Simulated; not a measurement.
# ZrGe2Ni2, PBE: a self-consistent calculation at fixed positions

Program: an electronic-structure code (development build), plane waves with its own PAW datasets. The cell is a known structure type with other elements put in, then strained and with its atoms displaced. It was generated, and needn't be a real material.

## Input

Lengths are in Å, energies in eV and positions fractional. Keys for the starting density, mixing and convergence are left out.

```yaml
crystal:
  lattice:
    - [-0.000467, 3.786622, 0.014158]
    - [3.818119, -0.000467, 0.005604]
    - [1.901594, 1.874805, -4.892422]
  atoms:
    - { symbol: Zr, position: [0.023296, 0.019243, 0.998681] }
    - { symbol: Ge, position: [0.341381, 0.398261, 0.252205] }
    - { symbol: Ge, position: [0.583657, 0.654192, 0.766482] }
    - { symbol: Ni, position: [0.698097, 0.272074, 0.524476] }
    - { symbol: Ni, position: [0.274573, 0.735649, 0.502563] }
kpoints:
  mp_grid: { grid: [5, 5, 4], shift: [0.0, 0.0, 0.5] }
magnetization:
  spin_polarized: false
scf:
  occupations: { method: fermi_dirac }
  lower_state_search: "off"
hamiltonian:
  pseudopotentials: { kind: paw }
  xc: pbe
basis:
  ecutwfc: 420
```

## Result

- Free energy: -24455.2735 eV per cell, -4891.0547 eV per atom (its zero depends on the PAW datasets)
- Energy extrapolated to zero smearing: -24455.2211 eV per cell
- Valence electrons: 76
- k-points at the start of the run: 50
- Spin: not polarised

Electrons near each atom are the smooth valence density's integral over a sphere (radii in Å: Zr 1.40, Ge 1.40, Ni 1.38). The spheres may overlap, only waves up to 11 Å⁻¹ are summed, and the values aren't ionic charges.

| Atom | Electrons |
|---|---|
| Zr 1 | 10.03 |
| Ge 2 | 13.64 |
| Ge 3 | 13.81 |
| Ni 4 | 18.18 |
| Ni 5 | 18.32 |

Long-wave Fourier components of the smooth valence density, as its integral over the cell times exp(-iG·r), in electrons:

| h k l | d, Å | Re | Im |
|---|---|---|---|
| 0 0 1 | 4.902 | -22.0 | 2.74 |
| 0 1 0 | 3.561 | -10.9 | 1.65 |
| 0 1 1 | 3.554 | -3.16 | 2.15 |
| 1 0 0 | 3.541 | -14.9 | -5.24 |
| 1 0 1 | 3.523 | -3.04 | -3.67 |
| 1 -1 0 | 2.689 | -2.26 | 4.29 |
| 1 1 1 | 2.688 | -2.70 | -0.50 |
| 0 1 -1 | 2.486 | 17.4 | -1.79 |
| 1 0 -1 | 2.483 | 22.7 | 3.84 |
| 0 1 2 | 2.479 | 8.82 | -2.28 |
| 1 0 2 | 2.465 | 13.2 | 0.96 |
| 0 0 2 | 2.451 | 11.4 | -2.01 |
| 1 1 0 | 2.364 | 27.7 | 0.35 |
| 1 -1 -1 | 2.361 | 26.7 | 4.67 |

This state isn't known to be the ground state.
